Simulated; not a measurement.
# Tl3AsS3Se, r2SCAN: a self-consistent calculation at fixed positions

Program: an electronic-structure code (development build), plane waves with its own PAW datasets. The cell is a crystal's, with a point defect. It was generated, and needn't be a real material.

## Input

Lengths are in Å, energies in eV and positions fractional. Keys for the starting density, mixing and convergence are left out.

```yaml
crystal:
  lattice:
    - [6.386232, 0.101547, -0.027462]
    - [-1.648673, 6.149593, 0.049605]
    - [-1.807586, -2.313795, 5.658112]
  atoms:
    - { symbol: Tl, position: [0.975822, 0.998324, 0.604246] }
    - { symbol: Tl, position: [0.621928, 0.984201, 0.989121] }
    - { symbol: Tl, position: [0.98922, 0.620729, 0.012275] }
    - { symbol: As, position: [0.468985, 0.464117, 0.45046] }
    - { symbol: S, position: [0.431291, 0.423792, 0.065945] }
    - { symbol: S, position: [0.053116, 0.430064, 0.445439] }
    - { symbol: S, position: [0.445292, 0.070131, 0.467319] }
    - { symbol: Se, position: [0.061504, 0.061055, 0.154962] }
kpoints:
  mp_grid: { grid: [3, 3, 3], shift: [0.5, 0.0, 0.0] }
magnetization:
  spin_polarized: false
scf:
  occupations: { method: cold, width: 0.0189 }
  lower_state_search: "off"
hamiltonian:
  pseudopotentials: { kind: paw }
  xc: r2scan
basis:
  ecutwfc: 500
```

## Result

- Free energy: -47434.9403 eV per cell, -5929.3675 eV per atom (its zero depends on the PAW datasets)
- Energy extrapolated to zero smearing: -47434.9400 eV per cell
- Valence electrons: 88
- k-points at the start of the run: 14
- Spin: not polarised

Electrons near each atom are the smooth valence density's integral over a sphere (radii in Å: Tl 1.40, As 1.40, S 1.32, Se 1.40). The spheres may overlap, only waves up to 11 Å⁻¹ are summed, and the values aren't ionic charges.

| Atom | Electrons |
|---|---|
| Tl 1 | 11.16 |
| Tl 2 | 11.23 |
| Tl 3 | 11.22 |
| As 4 | 13.76 |
| S 5 | 5.17 |
| S 6 | 5.11 |
| S 7 | 5.12 |
| Se 8 | 15.12 |

Long-wave Fourier components of the smooth valence density, as its integral over the cell times exp(-iG·r), in electrons:

| h k l | d, Å | Re | Im |
|---|---|---|---|
| 0 1 0 | 5.741 | 9.62 | -6.09 |
| 1 0 0 | 5.719 | 9.32 | -3.42 |
| 0 0 1 | 5.666 | 3.49 | -13.8 |
| 1 0 -1 | 5.130 | 18.1 | 7.83 |
| 0 1 -1 | 5.074 | 16.3 | 6.58 |
| 1 -1 0 | 5.028 | 21.0 | 0.99 |
| 1 1 -1 | 3.862 | -10.6 | 7.31 |
| 1 -1 -1 | 3.789 | -12.0 | 8.15 |
| 1 -1 1 | 3.732 | -14.9 | -8.97 |
| 1 1 0 | 3.486 | 9.43 | 9.96 |
| 0 1 1 | 3.447 | 3.96 | 8.65 |
| 1 0 1 | 3.421 | 3.24 | 3.98 |
| 2 0 -1 | 3.071 | 0.41 | -6.15 |
| 0 2 -1 | 3.054 | 0.24 | -5.81 |

This state isn't known to be the ground state.
